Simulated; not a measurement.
# Cs2Cd2Br5, r2SCAN: a self-consistent calculation at fixed positions

Program: an electronic-structure code (development build), plane waves with its own PAW datasets. The cell is a crystal's, with a point defect. It was generated, and needn't be a real material.

## Input

Lengths are in Å, energies in eV and positions fractional. Keys for the starting density, mixing and convergence are left out.

```yaml
crystal:
  lattice:
    - [3.87757, 6.786281, 0.084074]
    - [-3.641392, 6.649924, 0.079574]
    - [0.003926, 0.082426, 6.74462]
  atoms:
    - { symbol: Cs, position: [0.336868, 0.385917, 0.644029] }
    - { symbol: Cs, position: [0.672107, 0.689665, 0.114159] }
    - { symbol: Cd, position: [0.963298, 0.017792, 0.403687] }
    - { symbol: Cd, position: [0.96497, 0.036563, 0.816017] }
    - { symbol: Br, position: [0.345331, 0.834044, 0.636354] }
    - { symbol: Br, position: [0.152479, 0.17646, 0.145986] }
    - { symbol: Br, position: [0.606375, 0.20359, 0.135351] }
    - { symbol: Br, position: [0.857081, 0.810623, 0.617285] }
    - { symbol: Br, position: [0.171608, 0.665411, 0.101178] }
kpoints:
  mp_grid: { grid: [3, 3, 3], shift: [0.0, 0.0, 0.0] }
magnetization:
  spin_polarized: false
scf:
  occupations: { method: gaussian, width: 0.032 }
  lower_state_search: "off"
hamiltonian:
  pseudopotentials: { kind: paw }
  xc: r2scan
total_charge: -1
basis:
  ecutwfc: 500
```

## Result

- Free energy: -41878.5765 eV per cell, -4653.1752 eV per atom (its zero depends on the PAW datasets)
- Energy extrapolated to zero smearing: -41878.5765 eV per cell
- Valence electrons: 94
- k-points at the start of the run: 14
- Spin: not polarised

Electrons near each atom are the smooth valence density's integral over a sphere (radii in Å: Cs 1.40, Cd 1.40, Br 1.40). The spheres may overlap, only waves up to 11 Å⁻¹ are summed, and the values aren't ionic charges.

| Atom | Electrons |
|---|---|
| Cs 1 | 6.70 |
| Cs 2 | 6.69 |
| Cd 3 | 18.64 |
| Cd 4 | 18.67 |
| Br 5 | 6.15 |
| Br 6 | 6.10 |
| Br 7 | 6.10 |
| Br 8 | 6.23 |
| Br 9 | 6.11 |

Long-wave Fourier components of the smooth valence density, as its integral over the cell times exp(-iG·r), in electrons:

| h k l | d, Å | Re | Im |
|---|---|---|---|
| 0 0 1 | 6.743 | -2.64 | 2.99 |
| 1 1 0 | 6.713 | 32.7 | 8.59 |
| 1 0 0 | 6.660 | 30.5 | 1.60 |
| 0 1 0 | 6.460 | 34.4 | 0.26 |
| 1 1 1 | 4.817 | -9.45 | 2.01 |
| 1 0 1 | 4.769 | -3.81 | 5.07 |
| 1 0 -1 | 4.709 | -8.93 | -3.78 |
| 1 1 -1 | 4.701 | -4.18 | -11.0 |
| 0 1 1 | 4.691 | -11.1 | 2.80 |
| 0 1 -1 | 4.639 | -6.49 | -7.88 |
| 2 1 0 | 3.907 | 26.4 | 4.45 |
| 1 2 0 | 3.786 | 33.5 | -8.87 |
| 1 -1 0 | 3.758 | 32.7 | 11.3 |
| 2 1 1 | 3.413 | -3.44 | -1.29 |

This state isn't known to be the ground state.
